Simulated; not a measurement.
# Cl6P6Se12Mn6, r2SCAN: a self-consistent calculation at fixed positions

Program: an electronic-structure code (development build), plane waves with its own PAW datasets. The cell is a slab in vacuum. It was generated, and needn't be a real material.

## Input

Lengths are in Å, energies in eV and positions fractional. Keys for the starting density, mixing and convergence are left out.

```yaml
crystal:
  lattice:
    - [3.820988, 0.0, 0.0]
    - [2.005175, -11.339187, 0.0]
    - [0.0, 0.0, 25.503982]
  atoms:
    - { symbol: Cl, position: [0.067226, 0.663442, 0.176257] }
    - { symbol: Cl, position: [0.636881, 0.352543, 0.388242] }
    - { symbol: Cl, position: [0.259874, 0.05178, 0.597921] }
    - { symbol: Cl, position: [0.42184, 0.895785, 0.110254] }
    - { symbol: Cl, position: [0.058817, 0.590341, 0.313112] }
    - { symbol: Cl, position: [0.600927, 0.282724, 0.5205] }
    - { symbol: P, position: [0.250219, 0.286957, 0.02877] }
    - { symbol: P, position: [0.851998, 0.953228, 0.238131] }
    - { symbol: P, position: [0.417023, 0.670113, 0.435191] }
    - { symbol: P, position: [0.534417, 0.59392, 0.058776] }
    - { symbol: P, position: [0.237149, 0.278128, 0.264099] }
    - { symbol: P, position: [0.817831, 0.960814, 0.490111] }
    - { symbol: Se, position: [0.781678, 0.791878, 0.628134] }
    - { symbol: Se, position: [0.709556, 0.412183, 0.240832] }
    - { symbol: Se, position: [0.24567, 0.090532, 0.448865] }
    - { symbol: Se, position: [0.812306, 0.159686, 0.05757] }
    - { symbol: Se, position: [0.388297, 0.837131, 0.275991] }
    - { symbol: Se, position: [0.107908, 0.551814, 0.474198] }
    - { symbol: Se, position: [0.196873, 0.400636, 0.102013] }
    - { symbol: Se, position: [0.789533, 0.087939, 0.305986] }
    - { symbol: Se, position: [0.366181, 0.755617, 0.523782] }
    - { symbol: Se, position: [0.245135, 0.175616, 0.194035] }
    - { symbol: Se, position: [0.82701, 0.847448, 0.405004] }
    - { symbol: Se, position: [0.486894, 0.558146, 0.599246] }
    - { symbol: Mn, position: [0.68141, 0.288658, 0.147385] }
    - { symbol: Mn, position: [0.33402, 0.973053, 0.347627] }
    - { symbol: Mn, position: [0.91668, 0.648154, 0.556885] }
    - { symbol: Mn, position: [0.955817, 0.946833, 0.029279] }
    - { symbol: Mn, position: [0.554266, 0.636985, 0.254587] }
    - { symbol: Mn, position: [0.125189, 0.310479, 0.459613] }
kpoints:
  mp_grid: { grid: [5, 2, 1], shift: [0.0, 0.0, 0.0] }
magnetization:
  spin_polarized: false
scf:
  occupations: { method: fermi_dirac }
  lower_state_search: "off"
hamiltonian:
  pseudopotentials: { kind: paw }
  xc: r2scan
basis:
  ecutwfc: 500
```

## Result

- Free energy: -100205.0434 eV per cell, -3340.1681 eV per atom (its zero depends on the PAW datasets)
- Energy extrapolated to zero smearing: -100204.4002 eV per cell
- Valence electrons: 354
- k-points at the start of the run: 6
- Spin: not polarised

Electrons near each atom are the smooth valence density's integral over a sphere (radii in Å: Cl 1.28, P 1.39, Se 1.40, Mn 1.40). The spheres may overlap, only waves up to 11 Å⁻¹ are summed, and the values aren't ionic charges.

| Atom | Electrons |
|---|---|
| Cl 1 | 6.10 |
| Cl 2 | 6.14 |
| Cl 3 | 6.00 |
| Cl 4 | 6.08 |
| Cl 5 | 6.19 |
| Cl 6 | 6.16 |
| P 7 | 4.30 |
| P 8 | 4.23 |
| P 9 | 4.32 |
| P 10 | 3.69 |
| P 11 | 4.47 |
| P 12 | 3.94 |
| Se 13 | 14.65 |
| Se 14 | 14.98 |
| Se 15 | 14.86 |
| Se 16 | 14.97 |
| Se 17 | 15.12 |
| Se 18 | 15.14 |
| Se 19 | 15.06 |
| Se 20 | 15.08 |
| Se 21 | 15.06 |
| Se 22 | 15.20 |
| Se 23 | 14.92 |
| Se 24 | 14.88 |
| Mn 25 | 14.28 |
| Mn 26 | 14.28 |
| Mn 27 | 14.81 |
| Mn 28 | 13.79 |
| Mn 29 | 14.16 |
| Mn 30 | 14.00 |

Long-wave Fourier components of the smooth valence density, as its integral over the cell times exp(-iG·r), in electrons:

| h k l | d, Å | Re | Im |
|---|---|---|---|
| 0 0 1 | 25.504 | -83.6 | -141 |
| 0 0 2 | 12.752 | 36.8 | -45.0 |
| 0 1 0 | 11.339 | 7.22 | 7.90 |
| 0 1 1 | 10.361 | -22.5 | -69.5 |
| 0 1 -1 | 10.361 | 43.4 | -39.0 |
| 0 0 3 | 8.501 | -17.8 | 11.2 |
| 0 1 2 | 8.474 | -6.48 | 37.6 |
| 0 1 -2 | 8.474 | 2.61 | -30.4 |
| 0 1 3 | 6.802 | -0.52 | 0.05 |
| 0 1 -3 | 6.802 | 96.9 | 53.8 |
| 0 0 4 | 6.376 | 22.5 | -34.1 |
| 0 2 0 | 5.670 | -13.3 | -6.11 |
| 0 1 4 | 5.558 | 20.5 | -9.85 |
| 0 1 -4 | 5.558 | -38.7 | 11.9 |

This state isn't known to be the ground state.
